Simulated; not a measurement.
# NiSe2, a composed functional: a self-consistent calculation at fixed positions

Program: an electronic-structure code (development build), plane waves with its own PAW datasets. The cell is a known structure type with other elements put in, at an estimated volume. It was generated, and needn't be a real material.

## Input

Lengths are in Å, energies in eV and positions fractional. Keys for the starting density, mixing and convergence are left out.

```yaml
crystal:
  lattice:
    - [3.51198936, 0.0, 0.0]
    - [-1.75599517, 3.04147536, 0.0]
    - [0.0, 0.0, 5.69089455]
  atoms:
    - { symbol: Ni, position: [0.0, 0.0, 0.0], spin: 2.0 }
    - { symbol: Se, position: [0.33333, 0.66667, 0.25] }
    - { symbol: Se, position: [0.66667, 0.33333, 0.75] }
kpoints:
  mp_grid: { grid: [6, 6, 3], shift: [0, 0, 0] }
magnetization:
  spin_polarized: true
scf:
  occupations: { method: fermi_dirac }
hamiltonian:
  pseudopotentials: { kind: paw }
  xc:
    exchange: pbe
    correlation: pbe
    exx: { coeff: 0.214, omega: 0.234 }
basis:
  ecutwfc: 420
```

## Result

- Free energy: -16779.1295 eV per cell, -5593.0432 eV per atom (its zero depends on the PAW datasets)
- Energy extrapolated to zero smearing: -16779.1021 eV per cell
- Valence electrons: 50
- k-points at the start of the run: 17
- Spin: collinear
- Total spin moment of the cell: about 0.1 μB

Electrons near each atom are the smooth valence density's integral over a sphere (radii in Å: Ni 1.38, Se 1.40). The spheres may overlap, only waves up to 11 Å⁻¹ are summed, and the values aren't ionic charges. The spin moments are the program's own, from other spheres that don't overlap.

| Atom | Electrons | Spin moment, μB |
|---|---|---|
| Ni 1 | 17.67 | 0.80 |
| Se 2 | 14.88 | -0.22 |
| Se 3 | 14.88 | -0.22 |

Long-wave Fourier components of the smooth valence density, as the integral over the cell of the density times exp(-iG·r), in electrons:

| h k l | d, Å | Re | Im |
|---|---|---|---|
| 0 0 1 | 5.691 | 16.4 | 0.00 |
| 0 1 0 | 3.042 | 2.73 | 0.00 |
| 1 0 0 | 3.042 | 2.73 | 0.00 |
| 1 -1 0 | 3.042 | 2.73 | 0.00 |
| 0 0 2 | 2.845 | -7.67 | 0.00 |
| 0 1 1 | 2.682 | 30.1 | 0.00 |
| 0 1 -1 | 2.682 | -4.59 | 0.00 |
| 1 0 1 | 2.682 | -4.59 | 0.00 |
| 1 0 -1 | 2.682 | 30.1 | 0.00 |
| 1 -1 1 | 2.682 | 30.1 | 0.00 |
| 1 -1 -1 | 2.682 | -4.59 | 0.00 |
| 0 1 2 | 2.078 | 18.8 | 0.00 |
| 0 1 -2 | 2.078 | 18.8 | 0.00 |
| 1 0 2 | 2.078 | 18.8 | 0.00 |

This state isn't known to be the ground state.
